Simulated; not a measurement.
# Zn3Pd2Ce, PBE: a self-consistent calculation at fixed positions

Program: an electronic-structure code (development build), plane waves with its own PAW datasets. The cell is a slab in vacuum. It was generated, and needn't be a real material.

## Input

Lengths are in Å, energies in eV and positions fractional. Keys for the starting density, mixing and convergence are left out.

```yaml
crystal:
  lattice:
    - [6.85623, 0.0, 0.0]
    - [2.154875, 4.9535, 0.0]
    - [0.0, 0.0, 19.83584017]
  atoms:
    - { symbol: Zn, position: [0.220614, 0.659002, 0.50630052] }
    - { symbol: Zn, position: [0.269368, 0.115396, 0.5135172] }
    - { symbol: Zn, position: [0.984397, 0.477816, 0.42851727] }
    - { symbol: Pd, position: [0.916435, 0.577435, 0.57148273] }
    - { symbol: Pd, position: [0.542079, 0.755712, 0.46458315] }
    - { symbol: Ce, position: [0.71638, 0.123082, 0.52116178] }
kpoints:
  mp_grid: { grid: [3, 4, 1], shift: [0.5, 0.5, 0.0] }
magnetization:
  spin_polarized: true
scf:
  occupations: { method: fermi_dirac }
hamiltonian:
  pseudopotentials: { kind: paw }
  xc: pbe
efield:
  axis: 3
  dipole_correction: true
basis:
  ecutwfc: 420
```

## Result

- Free energy: -30476.1791 eV per cell, -5079.3632 eV per atom (its zero depends on the PAW datasets)
- Energy extrapolated to zero smearing: -30476.0126 eV per cell
- Valence electrons: 84
- k-points at the start of the run: 6
- Spin: collinear
- Total spin moment of the cell: about 1.4 μB

Electrons near each atom are the smooth valence density's integral over a sphere (radii in Å: Zn 1.40, Pd 1.40, Ce 1.40). The spheres may overlap, only waves up to 11 Å⁻¹ are summed, and the values aren't ionic charges. The spin moments are the program's own, from other spheres that don't overlap.

| Atom | Electrons | Spin moment, μB |
|---|---|---|
| Zn 1 | 11.16 | 0.01 |
| Zn 2 | 11.29 | 0.01 |
| Zn 3 | 10.95 | 0.00 |
| Pd 4 | 17.13 | -0.01 |
| Pd 5 | 17.24 | 0.00 |
| Ce 6 | 9.28 | 1.12 |

Long-wave Fourier components of the smooth valence density, as its integral over the cell times exp(-iG·r), in electrons:

| h k l | d, Å | Re | Im |
|---|---|---|---|
| 0 0 1 | 19.836 | -79.3 | 1.65 |
| 0 0 2 | 9.918 | 66.7 | -2.73 |
| 0 0 3 | 6.612 | -49.3 | 2.90 |
| 1 0 0 | 6.287 | 7.98 | 0.83 |
| 1 0 1 | 5.993 | -7.80 | 4.89 |
| 1 0 -1 | 5.993 | -3.97 | -4.24 |
| 1 0 2 | 5.310 | 3.39 | -11.8 |
| 1 0 -2 | 5.310 | -2.80 | 4.93 |
| 1 1 0 | 4.973 | -25.9 | -10.6 |
| 0 0 4 | 4.959 | 31.0 | -2.22 |
| 0 1 0 | 4.954 | -15.3 | 17.4 |
| 1 1 1 | 4.824 | 18.6 | 8.88 |
| 1 1 -1 | 4.824 | 27.6 | 11.1 |
| 0 1 1 | 4.806 | 13.5 | -16.7 |

This state isn't known to be the ground state. An open f shell has many self-consistent states, and a run often ends in a higher one.
